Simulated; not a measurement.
# Cd2Ni4O8, r2SCAN: a self-consistent calculation at fixed positions

Program: an electronic-structure code (development build), plane waves with its own PAW datasets. The cell is a known structure type with other elements put in, at an estimated volume. It was generated, and needn't be a real material.

## Input

Lengths are in Å, energies in eV and positions fractional. Keys for the starting density, mixing and convergence are left out.

```yaml
crystal:
  lattice:
    - [0.0, 4.248533, 4.248533]
    - [4.248533, 0.0, 4.248533]
    - [4.248533, 4.248533, 0.0]
  atoms:
    - { symbol: Cd, position: [0.0, 0.0, 0.0] }
    - { symbol: Cd, position: [0.25, 0.25, 0.25] }
    - { symbol: Ni, position: [0.625, 0.625, 0.625] }
    - { symbol: Ni, position: [0.125, 0.625, 0.625] }
    - { symbol: Ni, position: [0.625, 0.625, 0.125] }
    - { symbol: Ni, position: [0.625, 0.125, 0.625] }
    - { symbol: O, position: [0.3912, 0.3912, 0.3912] }
    - { symbol: O, position: [0.4236, 0.8588, 0.8588] }
    - { symbol: O, position: [0.3912, 0.3912, 0.8264] }
    - { symbol: O, position: [0.8588, 0.4236, 0.8588] }
    - { symbol: O, position: [0.8264, 0.3912, 0.3912] }
    - { symbol: O, position: [0.8588, 0.8588, 0.8588] }
    - { symbol: O, position: [0.3912, 0.8264, 0.3912] }
    - { symbol: O, position: [0.8588, 0.8588, 0.4236] }
kpoints:
  mp_grid: { grid: [4, 4, 4], shift: [0.0, 0.0, 0.0] }
magnetization:
  spin_polarized: false
scf:
  occupations: { method: fermi_dirac }
  lower_state_search: "off"
hamiltonian:
  pseudopotentials: { kind: paw }
  xc: r2scan
basis:
  ecutwfc: 500
```

## Result

- Free energy: -44459.0928 eV per cell, -3175.6495 eV per atom (its zero depends on the PAW datasets)
- Energy extrapolated to zero smearing: -44458.8629 eV per cell
- Valence electrons: 160
- k-points at the start of the run: 8
- Spin: not polarised

Electrons near each atom are the smooth valence density's integral over a sphere (radii in Å: Cd 1.40, Ni 1.38, O 0.95). The spheres may overlap, only waves up to 11 Å⁻¹ are summed, and the values aren't ionic charges.

| Atom | Electrons |
|---|---|
| Cd 1 | 19.04 |
| Cd 2 | 19.04 |
| Ni 3 | 18.04 |
| Ni 4 | 18.04 |
| Ni 5 | 18.04 |
| Ni 6 | 18.04 |
| O 7 | 5.67 |
| O 8 | 5.67 |
| O 9 | 5.67 |
| O 10 | 5.67 |
| O 11 | 5.67 |
| O 12 | 5.67 |
| O 13 | 5.67 |
| O 14 | 5.67 |

Long-wave Fourier components of the smooth valence density, as its integral over the cell times exp(-iG·r), in electrons:

| h k l | d, Å | Re | Im |
|---|---|---|---|
| 0 0 1 | 4.906 | -10.2 | 10.2 |
| 0 1 0 | 4.906 | -10.2 | 10.2 |
| 1 0 0 | 4.906 | -10.2 | 10.2 |
| 1 1 1 | 4.906 | -10.2 | -10.2 |
| 0 1 -1 | 3.004 | 28.4 | 0.00 |
| 1 0 -1 | 3.004 | 28.4 | 0.00 |
| 1 1 2 | 3.004 | 28.4 | 0.00 |
| 1 2 1 | 3.004 | 28.4 | 0.00 |
| 1 -1 0 | 3.004 | 28.4 | 0.00 |
| 2 1 1 | 3.004 | 28.4 | 0.00 |
| 0 1 2 | 2.562 | 28.3 | 28.3 |
| 0 2 1 | 2.562 | 28.3 | 28.3 |
| 1 0 2 | 2.562 | 28.3 | 28.3 |
| 1 1 -1 | 2.562 | 28.3 | -28.3 |

This state isn't known to be the ground state.
